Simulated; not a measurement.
# CaCN2, PBE0: a self-consistent calculation at fixed positions

Program: an electronic-structure code (development build), plane waves with its own PAW datasets. The cell is strained, with displaced atoms. It was generated, and needn't be a real material.

## Input

Lengths are in Å, energies in eV and positions fractional. Keys for the starting density, mixing and convergence are left out.

```yaml
crystal:
  lattice:
    - [-0.001203, -1.889404, 3.20222]
    - [1.290161, -1.344848, -3.144454]
    - [4.060446, 1.331286, 3.133858]
  atoms:
    - { symbol: Ca, position: [0.001916, 0.99994, 0.998969] }
    - { symbol: C, position: [0.498062, 0.502616, 0.504135] }
    - { symbol: "N", position: [0.591498, 0.420743, 0.243259] }
    - { symbol: "N", position: [0.418593, 0.585176, 0.753298] }
kpoints:
  mp_grid: { grid: [4, 4, 2], shift: [0, 0, 0] }
magnetization:
  spin_polarized: false
scf:
  occupations: { method: methfessel_paxton, width: 0.031 }
hamiltonian:
  pseudopotentials: { kind: paw }
  xc: pbe0
basis:
  ecutwfc: 420
```

## Result

The hybrid ran on the mesh above. Its free energy and density were then corrected to a 6×6×4 mesh, by adding the change that a PBE run showed between the two meshes.

- Free energy: -2840.0552 eV per cell, -710.0138 eV per atom (its zero depends on the PAW datasets)
- Valence electrons: 24
- k-points at the start of the run: 20
- Spin: not polarised

Electrons near each atom are the smooth valence density's integral over a sphere (radii in Å: Ca 1.40, C 1.06, N 1.02). The spheres may overlap, only waves up to 11 Å⁻¹ are summed, and the values aren't ionic charges.

| Atom | Electrons |
|---|---|
| Ca 1 | 8.62 |
| C 2 | 5.19 |
| N 3 | 5.34 |
| N 4 | 5.45 |

Long-wave Fourier components of the smooth valence density, as the integral over the cell of the density times exp(-iG·r), in electrons:

| h k l | d, Å | Re | Im |
|---|---|---|---|
| 0 0 1 | 4.839 | 4.91 | 0.10 |
| 1 -1 1 | 3.166 | -2.66 | -0.02 |
| 0 1 0 | 3.006 | -2.60 | 0.16 |
| 1 0 0 | 2.995 | -2.48 | 0.09 |
| 1 -1 0 | 2.973 | 11.1 | -0.05 |
| 1 0 1 | 2.894 | 10.8 | -0.14 |
| 0 1 -1 | 2.752 | 10.1 | -0.09 |
| 0 0 2 | 2.420 | 0.49 | -0.16 |
| 1 -1 2 | 2.413 | 3.10 | -0.08 |
| 0 1 1 | 2.393 | 3.23 | -0.03 |
| 1 0 -1 | 2.300 | 2.95 | 0.11 |
| 1 -1 -1 | 2.172 | 7.09 | -0.28 |
| 1 0 2 | 2.168 | 7.08 | 0.05 |
| 0 1 -2 | 2.046 | 6.54 | -0.28 |

This state isn't known to be the ground state.
